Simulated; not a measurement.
# Dy2RuNiAs2O2, a composed functional: a self-consistent calculation at fixed positions

Program: an electronic-structure code (development build), plane waves with its own PAW datasets. The cell is a crystal's, with a point defect. It was generated, and needn't be a real material.

## Input

Lengths are in Å, energies in eV and positions fractional. Keys for the starting density, mixing and convergence are left out.

```yaml
crystal:
  lattice:
    - [3.888419, -0.004175, -0.00438]
    - [-0.004175, 3.898516, 0.004473]
    - [-0.008757, 0.008943, 7.813373]
  atoms:
    - { symbol: Dy, position: [0.224693, 0.246227, 0.16236] }
    - { symbol: Dy, position: [0.694404, 0.755028, 0.859356] }
    - { symbol: Ru, position: [0.74574, 0.273041, 0.501523] }
    - { symbol: Ni, position: [0.271821, 0.728734, 0.509626] }
    - { symbol: As, position: [0.274307, 0.299794, 0.646013] }
    - { symbol: As, position: [0.775943, 0.788872, 0.338085] }
    - { symbol: O, position: [0.777596, 0.191828, 0.995908] }
    - { symbol: O, position: [0.260943, 0.719359, 0.992355] }
kpoints:
  mp_grid: { grid: [5, 5, 3], shift: [0.0, 0.5, 0.0] }
magnetization:
  spin_polarized: false
scf:
  occupations: { method: fermi_dirac }
  lower_state_search: standard
hamiltonian:
  pseudopotentials: { kind: paw }
  xc: { exchange: r2scan, correlation: pbesol }
total_charge: -1
basis:
  ecutwfc: 500
```

## Result

- Free energy: -43870.0012 eV per cell, -5483.7501 eV per atom (its zero depends on the PAW datasets)
- Energy extrapolated to zero smearing: -43869.7223 eV per cell
- Valence electrons: 117
- k-points at the start of the run: 38
- Spin: not polarised

Electrons near each atom are the smooth valence density's integral over a sphere (radii in Å: Dy 1.40, Ru 1.40, Ni 1.38, As 1.40, O 0.95). The spheres may overlap, only waves up to 11 Å⁻¹ are summed, and the values aren't ionic charges.

| Atom | Electrons |
|---|---|
| Dy 1 | 18.03 |
| Dy 2 | 18.33 |
| Ru 3 | 15.99 |
| Ni 4 | 18.56 |
| As 5 | 15.34 |
| As 6 | 14.83 |
| O 7 | 5.83 |
| O 8 | 5.85 |

Long-wave Fourier components of the smooth valence density, as its integral over the cell times exp(-iG·r), in electrons:

| h k l | d, Å | Re | Im |
|---|---|---|---|
| 0 0 1 | 7.813 | -15.0 | -0.64 |
| 0 0 2 | 3.907 | 19.2 | -0.78 |
| 0 1 0 | 3.898 | -2.83 | 3.80 |
| 1 0 0 | 3.888 | -4.44 | -4.00 |
| 0 1 1 | 3.492 | -0.51 | -6.11 |
| 0 1 -1 | 3.485 | 11.5 | 4.09 |
| 1 0 -1 | 3.484 | 4.01 | 13.9 |
| 1 0 1 | 3.478 | -1.94 | -3.15 |
| 0 1 2 | 2.763 | -40.9 | 10.7 |
| 1 0 -2 | 2.759 | 38.1 | 0.02 |
| 0 1 -2 | 2.756 | 35.2 | 0.25 |
| 1 -1 0 | 2.756 | 12.3 | 13.6 |
| 1 0 2 | 2.753 | -42.0 | -5.21 |
| 1 1 0 | 2.750 | -9.53 | 2.50 |

This state isn't known to be the ground state.
